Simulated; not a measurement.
# CaRe2Bi2, r2SCAN: a self-consistent calculation at fixed positions

Program: an electronic-structure code (development build), plane waves with its own PAW datasets. The cell is a known structure type with other elements put in, at an estimated volume. It was generated, and needn't be a real material.

## Input

Lengths are in Å, energies in eV and positions fractional. Keys for the starting density, mixing and convergence are left out.

```yaml
crystal:
  lattice:
    - [4.653335, 0.0, 0.0]
    - [-2.326668, 4.029909, 0.0]
    - [0.0, 0.0, 7.537387]
  atoms:
    - { symbol: Ca, position: [0.0, 0.0, 0.0] }
    - { symbol: Re, position: [0.3333, 0.6667, 0.6301] }
    - { symbol: Re, position: [0.6667, 0.3333, 0.3699] }
    - { symbol: Bi, position: [0.3333, 0.6667, 0.2413] }
    - { symbol: Bi, position: [0.6667, 0.3333, 0.7587] }
kpoints:
  mp_grid: { grid: [5, 5, 3], shift: [0.0, 0.0, 0.0] }
magnetization:
  spin_polarized: false
scf:
  occupations: { method: fermi_dirac }
  lower_state_search: "off"
hamiltonian:
  pseudopotentials: { kind: paw }
  xc: r2scan
basis:
  ecutwfc: 500
```

## Result

- Free energy: -48400.4996 eV per cell, -9680.0999 eV per atom (its zero depends on the PAW datasets)
- Energy extrapolated to zero smearing: -48400.3909 eV per cell
- Valence electrons: 70
- k-points at the start of the run: 24
- Spin: not polarised

Electrons near each atom are the smooth valence density's integral over a sphere (radii in Å: Ca 1.40, Re 1.40, Bi 1.40). The spheres may overlap, only waves up to 11 Å⁻¹ are summed, and the values aren't ionic charges.

| Atom | Electrons |
|---|---|
| Ca 1 | 8.37 |
| Re 2 | 13.26 |
| Re 3 | 13.26 |
| Bi 4 | 13.01 |
| Bi 5 | 13.01 |

Long-wave Fourier components of the smooth valence density, as its integral over the cell times exp(-iG·r), in electrons:

| h k l | d, Å | Re | Im |
|---|---|---|---|
| 0 0 1 | 7.537 | -8.30 | 0.00 |
| 1 0 0 | 4.030 | -14.0 | 0.00 |
| 0 1 0 | 4.030 | -14.0 | 0.00 |
| 1 -1 0 | 4.030 | -14.0 | 0.00 |
| 0 0 2 | 3.769 | -14.2 | 0.00 |
| 1 0 1 | 3.554 | 8.41 | 0.00 |
| 1 0 -1 | 3.554 | 16.2 | 0.00 |
| 0 1 1 | 3.554 | 16.2 | 0.00 |
| 0 1 -1 | 3.554 | 8.41 | 0.00 |
| 1 -1 1 | 3.554 | 16.2 | 0.00 |
| 1 -1 -1 | 3.554 | 8.41 | 0.00 |
| 0 1 2 | 2.753 | 26.9 | 0.00 |
| 0 1 -2 | 2.753 | -1.33 | 0.00 |
| 1 0 2 | 2.753 | -1.33 | 0.00 |

This state isn't known to be the ground state.
